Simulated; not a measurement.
# ZrPd2B2, a composed functional: a self-consistent calculation at fixed positions

Program: an electronic-structure code (development build), plane waves with its own PAW datasets. The cell is a known structure type with other elements put in, at an estimated volume. It was generated, and needn't be a real material.

## Input

Lengths are in Å, energies in eV and positions fractional. Keys for the starting density, mixing and convergence are left out.

```yaml
crystal:
  lattice:
    - [0.0, 3.50102, 0.0]
    - [3.50102, 0.0, 0.0]
    - [1.75051, 1.75051, -4.672481]
  atoms:
    - { symbol: Zr, position: [0.0, 0.0, 0.0] }
    - { symbol: Pd, position: [0.75, 0.25, 0.5] }
    - { symbol: Pd, position: [0.25, 0.75, 0.5] }
    - { symbol: B, position: [0.375, 0.375, 0.25] }
    - { symbol: B, position: [0.625, 0.625, 0.75] }
kpoints:
  mp_grid: { grid: [6, 6, 4], shift: [0.5, 0.5, 0.0] }
magnetization:
  spin_polarized: false
scf:
  occupations: { method: fermi_dirac }
  lower_state_search: "off"
hamiltonian:
  pseudopotentials: { kind: paw }
  xc: { exchange: r2scan, correlation: pbe }
basis:
  ecutwfc: 500
```

## Result

- Free energy: -18478.6461 eV per cell, -3695.7292 eV per atom (its zero depends on the PAW datasets)
- Energy extrapolated to zero smearing: -18478.6065 eV per cell
- Valence electrons: 54
- k-points at the start of the run: 45
- Spin: not polarised

Electrons near each atom are the smooth valence density's integral over a sphere (radii in Å: Zr 1.40, Pd 1.40, B 1.15). The spheres may overlap, only waves up to 11 Å⁻¹ are summed, and the values aren't ionic charges.

| Atom | Electrons |
|---|---|
| Zr 1 | 10.07 |
| Pd 2 | 18.36 |
| Pd 3 | 18.36 |
| B 4 | 3.14 |
| B 5 | 3.14 |

Long-wave Fourier components of the smooth valence density, as its integral over the cell times exp(-iG·r), in electrons:

| h k l | d, Å | Re | Im |
|---|---|---|---|
| 0 0 1 | 4.673 | -21.0 | 0.00 |
| 0 1 0 | 3.279 | 4.26 | 0.00 |
| 0 1 1 | 3.279 | 4.26 | 0.00 |
| 1 0 0 | 3.279 | 4.26 | 0.00 |
| 1 0 1 | 3.279 | 4.26 | 0.00 |
| 1 1 1 | 2.476 | -13.1 | 0.00 |
| 1 -1 0 | 2.476 | -13.1 | 0.00 |
| 0 0 2 | 2.336 | 20.6 | 0.00 |
| 0 1 2 | 2.327 | 5.30 | 0.00 |
| 0 1 -1 | 2.327 | 5.30 | 0.00 |
| 1 0 2 | 2.327 | 5.30 | 0.00 |
| 1 0 -1 | 2.327 | 5.30 | 0.00 |
| 1 1 0 | 2.188 | 20.4 | 0.00 |
| 1 1 2 | 2.188 | 20.4 | 0.00 |

This state isn't known to be the ground state.
